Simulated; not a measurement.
# Ti2Cr4S8, PBE: a self-consistent calculation at fixed positions

Program: an electronic-structure code (development build), plane waves with its own PAW datasets. The cell is a known structure type with other elements put in, at an estimated volume. It was generated, and needn't be a real material.

## Input

Lengths are in Å, energies in eV and positions fractional. Keys for the starting density, mixing and convergence are left out.

```yaml
crystal:
  lattice:
    - [0.0, 5.08391391, 5.08391391]
    - [5.08391391, 0.0, 5.08391391]
    - [5.08391391, 5.08391391, 0.0]
  atoms:
    - { symbol: Ti, position: [0.0, 0.0, 0.0], spin: 1.0 }
    - { symbol: Ti, position: [0.25, 0.25, 0.25], spin: 1.0 }
    - { symbol: Cr, position: [0.625, 0.625, 0.625], spin: 3.0 }
    - { symbol: Cr, position: [0.125, 0.625, 0.625], spin: 3.0 }
    - { symbol: Cr, position: [0.625, 0.625, 0.125], spin: 3.0 }
    - { symbol: Cr, position: [0.625, 0.125, 0.625], spin: 3.0 }
    - { symbol: S, position: [0.3821, 0.3821, 0.3821], spin: 0.0 }
    - { symbol: S, position: [0.3963, 0.8679, 0.8679], spin: 0.0 }
    - { symbol: S, position: [0.3821, 0.3821, 0.8537], spin: 0.0 }
    - { symbol: S, position: [0.8679, 0.3963, 0.8679], spin: 0.0 }
    - { symbol: S, position: [0.8537, 0.3821, 0.3821], spin: 0.0 }
    - { symbol: S, position: [0.8679, 0.8679, 0.8679], spin: 0.0 }
    - { symbol: S, position: [0.3821, 0.8537, 0.3821], spin: 0.0 }
    - { symbol: S, position: [0.8679, 0.8679, 0.3963], spin: 0.0 }
kpoints:
  mp_grid: { grid: [3, 3, 3], shift: [0.0, 0.0, 0.0] }
magnetization:
  spin_polarized: true
scf:
  occupations: { method: gaussian, width: 0.0335 }
hamiltonian:
  pseudopotentials: { kind: paw }
  xc: pbe
basis:
  ecutwfc: 420
```

## Result

- Free energy: -25738.2717 eV per cell, -1838.4480 eV per atom (its zero depends on the PAW datasets)
- Energy extrapolated to zero smearing: -25738.2693 eV per cell
- Valence electrons: 128
- k-points at the start of the run: 4
- Spin: collinear
- Total spin moment of the cell: about 16.0 μB

Electrons near each atom are the smooth valence density's integral over a sphere (radii in Å: Ti 1.40, Cr 1.40, S 1.32). The spheres may overlap, only waves up to 11 Å⁻¹ are summed, and the values aren't ionic charges. The spin moments are the program's own, from other spheres that don't overlap.

| Atom | Electrons | Spin moment, μB |
|---|---|---|
| Ti 1 | 11.09 | 0.86 |
| Ti 2 | 11.09 | 0.86 |
| Cr 3 | 13.23 | 3.08 |
| Cr 4 | 13.23 | 3.08 |
| Cr 5 | 13.23 | 3.08 |
| Cr 6 | 13.23 | 3.08 |
| S 7 | 5.47 | -0.07 |
| S 8 | 5.47 | -0.07 |
| S 9 | 5.47 | -0.07 |
| S 10 | 5.47 | -0.07 |
| S 11 | 5.47 | -0.07 |
| S 12 | 5.47 | -0.07 |
| S 13 | 5.47 | -0.07 |
| S 14 | 5.47 | -0.07 |

Long-wave Fourier components of the smooth valence density, as its integral over the cell times exp(-iG·r), in electrons:

| h k l | d, Å | Re | Im |
|---|---|---|---|
| 0 0 1 | 5.870 | -9.06 | 9.06 |
| 0 1 0 | 5.870 | -9.06 | 9.06 |
| 1 0 0 | 5.870 | -9.06 | 9.06 |
| 1 1 1 | 5.870 | -9.06 | -9.06 |
| 0 1 -1 | 3.595 | 16.6 | 0.00 |
| 1 0 -1 | 3.595 | 16.6 | 0.00 |
| 1 1 2 | 3.595 | 16.6 | 0.00 |
| 1 -1 0 | 3.595 | 16.6 | 0.00 |
| 1 2 1 | 3.595 | 16.6 | 0.00 |
| 2 1 1 | 3.595 | 16.6 | 0.00 |
| 0 1 2 | 3.066 | 20.5 | 20.5 |
| 0 2 1 | 3.066 | 20.5 | 20.5 |
| 1 0 2 | 3.066 | 20.5 | 20.5 |
| 1 1 -1 | 3.066 | 20.5 | -20.5 |

This state isn't known to be the ground state.
